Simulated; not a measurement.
# USi3, a composed functional +U: a self-consistent calculation at fixed positions

Program: an electronic-structure code (development build), plane waves with its own PAW datasets. The cell matches entry 1540214 of the Crystallography Open Database, at 1.033 times its volume per atom.

## Input

Lengths are in Å, energies in eV and positions fractional. Keys for the starting density, mixing and convergence are left out.

```yaml
crystal:
  lattice:
    - [4.07350109, 0.0, 0.0]
    - [0.0, 4.07350109, 0.0]
    - [0.0, 0.0, 4.07350109]
  atoms:
    - { symbol: U, position: [0.0, 0.0, 0.0] }
    - { symbol: Si, position: [0.0, 0.5, 0.5] }
    - { symbol: Si, position: [0.5, 0.0, 0.5] }
    - { symbol: Si, position: [0.5, 0.5, 0.0] }
kpoints:
  mp_grid: { grid: [5, 5, 5], shift: [0.0, 0.0, 0.0] }
magnetization:
  spin_polarized: false
scf:
  occupations: { method: fermi_dirac }
hamiltonian:
  pseudopotentials: { kind: paw }
  xc: { exchange: r2scan, correlation: pbe }
  hubbard:
    projectors: all-electron-ortho-atomic
    sites: [{ species: U, l: f, u_eff: 3.47 }]
basis:
  ecutwfc: 500
```

## Result

- Free energy: -16011.6447 eV per cell, -4002.9112 eV per atom (its zero depends on the PAW datasets)
- Energy extrapolated to zero smearing: -16011.6013 eV per cell
- Valence electrons: 26
- k-points at the start of the run: 63 (the crystal's symmetry wasn't imposed)
- Spin: not polarised

Electrons near each atom are the smooth valence density's integral over a sphere (radii in Å: U 1.40, Si 1.40). The spheres may overlap, only waves up to 11 Å⁻¹ are summed, and the values aren't ionic charges.

| Atom | Electrons |
|---|---|
| U 1 | 11.08 |
| Si 2 | 3.43 |
| Si 3 | 3.43 |
| Si 4 | 3.47 |

Eigenvalues of the Hubbard occupation matrices (for one spin):

- U 1 5f: 0.04 0.04 0.05 0.05 0.24 0.24 0.80

Long-wave Fourier components of the smooth valence density, as the integral over the cell of the density times exp(-iG·r), in electrons:

| h k l | d, Å | Re | Im |
|---|---|---|---|
| 0 0 1 | 4.074 | 6.23 | 0.00 |
| 0 1 0 | 4.074 | 6.19 | 0.00 |
| 1 0 0 | 4.074 | 6.19 | 0.00 |
| 0 1 1 | 2.880 | 4.00 | 0.00 |
| 0 1 -1 | 2.880 | 4.00 | 0.00 |
| 1 0 1 | 2.880 | 4.00 | 0.00 |
| 1 0 -1 | 2.880 | 4.00 | 0.00 |
| 1 1 0 | 2.880 | 4.01 | 0.00 |
| 1 -1 0 | 2.880 | 4.01 | 0.00 |
| 1 1 1 | 2.352 | 4.21 | 0.00 |
| 1 1 -1 | 2.352 | 4.21 | 0.00 |
| 1 -1 1 | 2.352 | 4.21 | 0.00 |
| 1 -1 -1 | 2.352 | 4.21 | 0.00 |
| 0 0 2 | 2.037 | 2.04 | 0.00 |

This state isn't known to be the ground state.
